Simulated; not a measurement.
# ZnAu6Ga, a composed functional: a self-consistent calculation at fixed positions

Program: an electronic-structure code (development build), plane waves with its own PAW datasets. The cell is a known structure type with other elements put in, at an estimated volume. It was generated, and needn't be a real material.

## Input

Lengths are in Å, energies in eV and positions fractional. Keys for the starting density, mixing and convergence are left out.

```yaml
crystal:
  lattice:
    - [5.884317, 0.0, 0.0]
    - [-2.942159, 5.09597, 0.0]
    - [-2.942159, 1.698657, 5.189763]
  atoms:
    - { symbol: Zn, position: [0.5, 0.5, 0.5] }
    - { symbol: Au, position: [0.421, 0.981, 0.249] }
    - { symbol: Au, position: [0.019, 0.191, 0.249] }
    - { symbol: Au, position: [0.809, 0.579, 0.249] }
    - { symbol: Au, position: [0.579, 0.019, 0.751] }
    - { symbol: Au, position: [0.981, 0.809, 0.751] }
    - { symbol: Au, position: [0.191, 0.421, 0.751] }
    - { symbol: Ga, position: [0.0, 0.0, 0.0] }
kpoints:
  mp_grid: { grid: [4, 4, 4], shift: [0.0, 0.0, 0.0] }
magnetization:
  spin_polarized: false
scf:
  occupations: { method: fermi_dirac }
  lower_state_search: "off"
hamiltonian:
  pseudopotentials: { kind: paw }
  xc: { exchange: { pbe: 0.45, slater: 0.55 }, correlation: pbe }
basis:
  ecutwfc: 420
```

## Result

- Free energy: -84630.2322 eV per cell, -10578.7790 eV per atom (its zero depends on the PAW datasets)
- Energy extrapolated to zero smearing: -84630.1746 eV per cell
- Valence electrons: 139
- k-points at the start of the run: 14
- Spin: not polarised

Electrons near each atom are the smooth valence density's integral over a sphere (radii in Å: Zn 1.40, Au 1.40, Ga 1.40). The spheres may overlap, only waves up to 11 Å⁻¹ are summed, and the values aren't ionic charges.

| Atom | Electrons |
|---|---|
| Zn 1 | 11.26 |
| Au 2 | 17.83 |
| Au 3 | 17.83 |
| Au 4 | 17.83 |
| Au 5 | 17.83 |
| Au 6 | 17.83 |
| Au 7 | 17.83 |
| Ga 8 | 13.99 |

Long-wave Fourier components of the smooth valence density, as its integral over the cell times exp(-iG·r), in electrons:

| h k l | d, Å | Re | Im |
|---|---|---|---|
| 0 0 1 | 5.190 | 1.51 | 0.00 |
| 0 1 0 | 4.843 | 15.6 | 0.00 |
| 1 0 0 | 4.843 | 15.6 | 0.00 |
| 1 -1 -1 | 4.843 | 15.6 | 0.00 |
| 1 -1 0 | 4.264 | 10.6 | 0.00 |
| 0 1 1 | 4.264 | 10.6 | 0.00 |
| 1 0 -1 | 4.264 | 10.6 | 0.00 |
| 0 1 -1 | 3.093 | 25.7 | 0.00 |
| 1 0 1 | 3.093 | 25.7 | 0.00 |
| 1 -1 -2 | 3.093 | 25.7 | 0.00 |
| 1 -2 -1 | 2.942 | -13.2 | 0.00 |
| 2 -1 -1 | 2.942 | -13.2 | 0.00 |
| 1 1 0 | 2.942 | -13.2 | 0.00 |
| 1 0 -2 | 2.657 | -9.40 | 0.00 |

This state isn't known to be the ground state.
